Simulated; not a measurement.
# S6As2Cu2, a composed functional: a self-consistent calculation at fixed positions

Program: an electronic-structure code (development build), plane waves with its own PAW datasets. The cell is a known structure type with other elements put in, at an estimated volume. It was generated, and needn't be a real material.

## Input

Lengths are in Å, energies in eV and positions fractional. Keys for the starting density, mixing and convergence are left out.

```yaml
crystal:
  lattice:
    - [0.0, 6.53599886, 0.0]
    - [3.76113899, -3.26799992, 4.27656531]
    - [3.76113899, 3.26799992, -4.27656531]
  atoms:
    - { symbol: S, position: [0.5, 0.3051, 0.3051] }
    - { symbol: S, position: [0.5, 0.6949, 0.6949] }
    - { symbol: As, position: [0.3372, 0.3372, 0.6628] }
    - { symbol: As, position: [0.6628, 0.6628, 0.3372] }
    - { symbol: Cu, position: [0.0, 0.7351, 0.7351] }
    - { symbol: Cu, position: [0.0, 0.2649, 0.2649] }
    - { symbol: S, position: [0.4647, 0.222, 0.778] }
    - { symbol: S, position: [0.9793, 0.222, 0.778] }
    - { symbol: S, position: [0.5353, 0.778, 0.222] }
    - { symbol: S, position: [0.0207, 0.778, 0.222] }
kpoints:
  mp_grid: { grid: [4, 3, 3], shift: [0.5, 0.5, 0.5] }
magnetization:
  spin_polarized: false
scf:
  occupations: { method: methfessel_paxton, width: 0.1556 }
  lower_state_search: "off"
hamiltonian:
  pseudopotentials: { kind: paw }
  xc:
    exchange: { pbe: { weight: 1.0, kappa: 0.854, mu: 0.1781 } }
    correlation: pbesol
basis:
  ecutwfc: 420
```

## Result

- Free energy: -28280.1838 eV per cell, -2828.0184 eV per atom (its zero depends on the PAW datasets)
- Energy extrapolated to zero smearing: -28280.1886 eV per cell
- Valence electrons: 104
- k-points at the start of the run: 12
- Spin: not polarised

Electrons near each atom are the smooth valence density's integral over a sphere (radii in Å: S 1.32, As 1.40, Cu 1.40). The spheres may overlap, only waves up to 11 Å⁻¹ are summed, and the values aren't ionic charges.

| Atom | Electrons |
|---|---|
| S 1 | 5.87 |
| S 2 | 5.87 |
| As 3 | 16.08 |
| As 4 | 16.08 |
| Cu 5 | 17.79 |
| Cu 6 | 17.79 |
| S 7 | 5.74 |
| S 8 | 5.75 |
| S 9 | 5.74 |
| S 10 | 5.75 |

Long-wave Fourier components of the smooth valence density, as its integral over the cell times exp(-iG·r), in electrons:

| h k l | d, Å | Re | Im |
|---|---|---|---|
| 0 0 1 | 5.649 | -16.7 | 0.00 |
| 0 1 0 | 5.649 | -16.7 | 0.00 |
| 1 0 0 | 5.193 | 12.1 | 0.00 |
| 1 -1 1 | 5.193 | 12.1 | 0.00 |
| 1 0 1 | 4.934 | 25.8 | 0.00 |
| 1 -1 0 | 4.934 | 25.8 | 0.00 |
| 0 1 -1 | 4.277 | 14.7 | 0.00 |
| 0 1 1 | 3.761 | 0.37 | 0.00 |
| 2 -1 1 | 3.268 | 44.6 | 0.00 |
| 1 0 -1 | 3.232 | -10.8 | 0.00 |
| 1 1 0 | 3.232 | -10.8 | 0.00 |
| 1 -2 1 | 3.232 | -10.8 | 0.00 |
| 1 -1 2 | 3.232 | -10.8 | 0.00 |
| 1 0 2 | 3.046 | -35.0 | 0.00 |

This state isn't known to be the ground state.
